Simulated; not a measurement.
# H2Ge2Sr2Ga2, revPBE: a self-consistent calculation at fixed positions

Program: an electronic-structure code (development build), plane waves with its own PAW datasets. The cell is disordered. It was generated, and needn't be a real material.

## Input

Lengths are in Å, energies in eV and positions fractional. Keys for the starting density, mixing and convergence are left out.

```yaml
crystal:
  lattice:
    - [5.949803, -0.00511, 0.353604]
    - [-0.086209, 5.697263, -0.209638]
    - [0.847807, -0.313046, 4.987615]
  atoms:
    - { symbol: H, position: [0.288637, 0.541938, 0.154456] }
    - { symbol: H, position: [0.977712, 0.687576, 0.167219] }
    - { symbol: Ge, position: [0.631942, 0.85805, 0.666302] }
    - { symbol: Ge, position: [0.909343, 0.025922, 0.108672] }
    - { symbol: Sr, position: [0.831025, 0.356484, 0.647392] }
    - { symbol: Sr, position: [0.391371, 0.125059, 0.212386] }
    - { symbol: Ga, position: [0.107037, 0.819318, 0.63124] }
    - { symbol: Ga, position: [0.615074, 0.617386, 0.213094] }
kpoints:
  mp_grid: { grid: [3, 3, 4], shift: [0.0, 0.0, 0.0] }
magnetization:
  spin_polarized: false
scf:
  occupations: { method: fermi_dirac }
  lower_state_search: "off"
hamiltonian:
  pseudopotentials: { kind: paw }
  xc: revpbe
basis:
  ecutwfc: 420
```

## Result

- Free energy: -23300.7975 eV per cell, -2912.5997 eV per atom (its zero depends on the PAW datasets)
- Energy extrapolated to zero smearing: -23300.7323 eV per cell
- Valence electrons: 76
- k-points at the start of the run: 19
- Spin: not polarised

Electrons near each atom are the smooth valence density's integral over a sphere (radii in Å: H 0.66, Ge 1.40, Sr 1.40, Ga 1.40). The spheres may overlap, only waves up to 11 Å⁻¹ are summed, and the values aren't ionic charges.

| Atom | Electrons |
|---|---|
| H 1 | 0.56 |
| H 2 | 0.54 |
| Ge 3 | 12.87 |
| Ge 4 | 12.86 |
| Sr 5 | 8.14 |
| Sr 6 | 8.16 |
| Ga 7 | 11.83 |
| Ga 8 | 11.96 |

Long-wave Fourier components of the smooth valence density, as its integral over the cell times exp(-iG·r), in electrons:

| h k l | d, Å | Re | Im |
|---|---|---|---|
| 1 0 0 | 5.807 | 0.85 | 17.5 |
| 0 1 0 | 5.673 | 15.8 | 15.5 |
| 0 0 1 | 4.914 | -3.35 | -2.64 |
| 1 0 1 | 4.252 | 0.32 | 9.76 |
| 1 1 0 | 4.067 | 5.86 | -5.67 |
| 1 -1 0 | 4.048 | 10.9 | 1.49 |
| 0 1 -1 | 3.911 | 11.2 | -11.8 |
| 1 -1 1 | 3.545 | 10.2 | -12.4 |
| 0 1 1 | 3.545 | -5.43 | -4.21 |
| 1 0 -1 | 3.394 | 1.06 | -4.53 |
| 1 1 1 | 3.276 | 0.59 | -0.93 |
| 1 1 -1 | 3.008 | 8.22 | 4.97 |
| 2 0 0 | 2.903 | 4.72 | -9.76 |
| 0 2 0 | 2.836 | 1.46 | 2.93 |

This state isn't known to be the ground state.
